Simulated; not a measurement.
# Cs2SnI6, PBE0: a self-consistent calculation at fixed positions

Program: an electronic-structure code (development build), plane waves with its own PAW datasets. The cell is a known structure type with other elements put in, at an estimated volume. It was generated, and needn't be a real material.

## Input

Lengths are in Å, energies in eV and positions fractional. Keys for the starting density, mixing and convergence are left out.

```yaml
crystal:
  lattice:
    - [0.0, 5.705911, 5.705911]
    - [5.705911, 0.0, 5.705911]
    - [5.705911, 5.705911, 0.0]
  atoms:
    - { symbol: Cs, position: [0.25, 0.25, 0.25] }
    - { symbol: Cs, position: [0.75, 0.75, 0.75] }
    - { symbol: Sn, position: [0.0, 0.0, 0.0] }
    - { symbol: I, position: [0.76, 0.24, 0.24] }
    - { symbol: I, position: [0.24, 0.76, 0.24] }
    - { symbol: I, position: [0.24, 0.76, 0.76] }
    - { symbol: I, position: [0.76, 0.24, 0.76] }
    - { symbol: I, position: [0.24, 0.24, 0.76] }
    - { symbol: I, position: [0.76, 0.76, 0.24] }
kpoints:
  mp_grid: { grid: [2, 2, 2], shift: [0, 0, 0] }
magnetization:
  spin_polarized: false
scf:
  occupations: { method: fermi_dirac }
hamiltonian:
  pseudopotentials: { kind: paw }
  xc: pbe0
basis:
  ecutwfc: 420
```

## Result

The hybrid ran on the mesh above. Its free energy and density were then corrected to a 3×3×3 mesh, by adding the change that a PBE run showed between the two meshes.

- Free energy: -62485.4728 eV per cell, -6942.8303 eV per atom (its zero depends on the PAW datasets)
- Valence electrons: 134
- k-points at the start of the run: 3
- Spin: not polarised

Electrons near each atom are the smooth valence density's integral over a sphere (radii in Å: Cs 1.40, Sn 1.40, I 1.40). The spheres may overlap, only waves up to 11 Å⁻¹ are summed, and the values aren't ionic charges.

| Atom | Electrons |
|---|---|
| Cs 1 | 6.69 |
| Cs 2 | 6.69 |
| Sn 3 | 12.29 |
| I 4 | 15.16 |
| I 5 | 15.16 |
| I 6 | 15.16 |
| I 7 | 15.16 |
| I 8 | 15.16 |
| I 9 | 15.16 |

Long-wave Fourier components of the smooth valence density, as its integral over the cell times exp(-iG·r), in electrons:

| h k l | d, Å | Re | Im |
|---|---|---|---|
| 0 0 1 | 6.589 | 17.8 | 0.00 |
| 0 1 0 | 6.589 | 17.8 | 0.00 |
| 1 0 0 | 6.589 | 17.8 | 0.00 |
| 1 1 1 | 6.589 | 17.8 | 0.00 |
| 0 1 1 | 5.706 | 28.0 | 0.00 |
| 1 0 1 | 5.706 | 28.0 | 0.00 |
| 1 1 0 | 5.706 | 28.0 | 0.00 |
| 0 1 -1 | 4.035 | -5.49 | 0.00 |
| 1 0 -1 | 4.035 | -5.49 | 0.00 |
| 1 1 2 | 4.035 | -5.49 | 0.00 |
| 1 2 1 | 4.035 | -5.49 | 0.00 |
| 1 -1 0 | 4.035 | -5.49 | 0.00 |
| 2 1 1 | 4.035 | -5.49 | 0.00 |
| 0 1 2 | 3.441 | 7.57 | 0.00 |

This state isn't known to be the ground state.
